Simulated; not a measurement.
# C4H2N4, r2SCAN: a self-consistent calculation at fixed positions

Program: an electronic-structure code (development build), plane waves with its own PAW datasets. The cell is a known structure type with other elements put in, at an estimated volume. It was generated, and needn't be a real material.

## Input

Lengths are in Å, energies in eV and positions fractional. Keys for the starting density, mixing and convergence are left out.

```yaml
crystal:
  lattice:
    - [5.596175, 0.0, 0.0]
    - [0.0, 5.596175, 0.0]
    - [0.0, 0.0, 5.596175]
  atoms:
    - { symbol: C, position: [0.1882, 0.1882, 0.1882] }
    - { symbol: C, position: [0.1882, 0.8118, 0.8118] }
    - { symbol: C, position: [0.8118, 0.8118, 0.1882] }
    - { symbol: C, position: [0.8118, 0.1882, 0.8118] }
    - { symbol: H, position: [0.0, 0.0, 0.0] }
    - { symbol: H, position: [0.5, 0.5, 0.5] }
    - { symbol: "N", position: [0.3007, 0.3007, 0.3007] }
    - { symbol: "N", position: [0.3007, 0.6993, 0.6993] }
    - { symbol: "N", position: [0.6993, 0.6993, 0.3007] }
    - { symbol: "N", position: [0.6993, 0.3007, 0.6993] }
kpoints:
  mp_grid: { grid: [3, 3, 3], shift: [0.0, 0.0, 0.0] }
magnetization:
  spin_polarized: false
scf:
  occupations: { method: fermi_dirac }
  lower_state_search: "off"
hamiltonian:
  pseudopotentials: { kind: paw }
  xc: r2scan
basis:
  ecutwfc: 500
```

## Result

- Free energy: -2559.6728 eV per cell, -255.9673 eV per atom (its zero depends on the PAW datasets)
- Energy extrapolated to zero smearing: -2559.5251 eV per cell
- Valence electrons: 38
- k-points at the start of the run: 4
- Spin: not polarised

Electrons near each atom are the smooth valence density's integral over a sphere (radii in Å: C 1.06, H 0.66, N 1.02). The spheres may overlap, only waves up to 11 Å⁻¹ are summed, and the values aren't ionic charges.

| Atom | Electrons |
|---|---|
| C 1 | 4.70 |
| C 2 | 4.70 |
| C 3 | 4.70 |
| C 4 | 4.70 |
| H 5 | 0.40 |
| H 6 | 0.27 |
| N 7 | 5.40 |
| N 8 | 5.40 |
| N 9 | 5.40 |
| N 10 | 5.40 |

Long-wave Fourier components of the smooth valence density, as its integral over the cell times exp(-iG·r), in electrons:

| h k l | d, Å | Re | Im |
|---|---|---|---|
| 0 0 1 | 5.596 | -0.54 | 0.00 |
| 0 1 0 | 5.596 | -0.54 | 0.00 |
| 1 0 0 | 5.596 | -0.54 | 0.00 |
| 0 1 1 | 3.957 | 4.33 | 0.00 |
| 0 1 -1 | 3.957 | 4.33 | 0.00 |
| 1 0 1 | 3.957 | 4.33 | 0.00 |
| 1 0 -1 | 3.957 | 4.33 | 0.00 |
| 1 1 0 | 3.957 | 4.33 | 0.00 |
| 1 -1 0 | 3.957 | 4.33 | 0.00 |
| 1 1 1 | 3.231 | 0.25 | 19.7 |
| 1 1 -1 | 3.231 | 0.25 | -19.7 |
| 1 -1 1 | 3.231 | 0.25 | -19.7 |
| 1 -1 -1 | 3.231 | 0.25 | 19.7 |
| 0 0 2 | 2.798 | -15.2 | 0.00 |

This state isn't known to be the ground state.
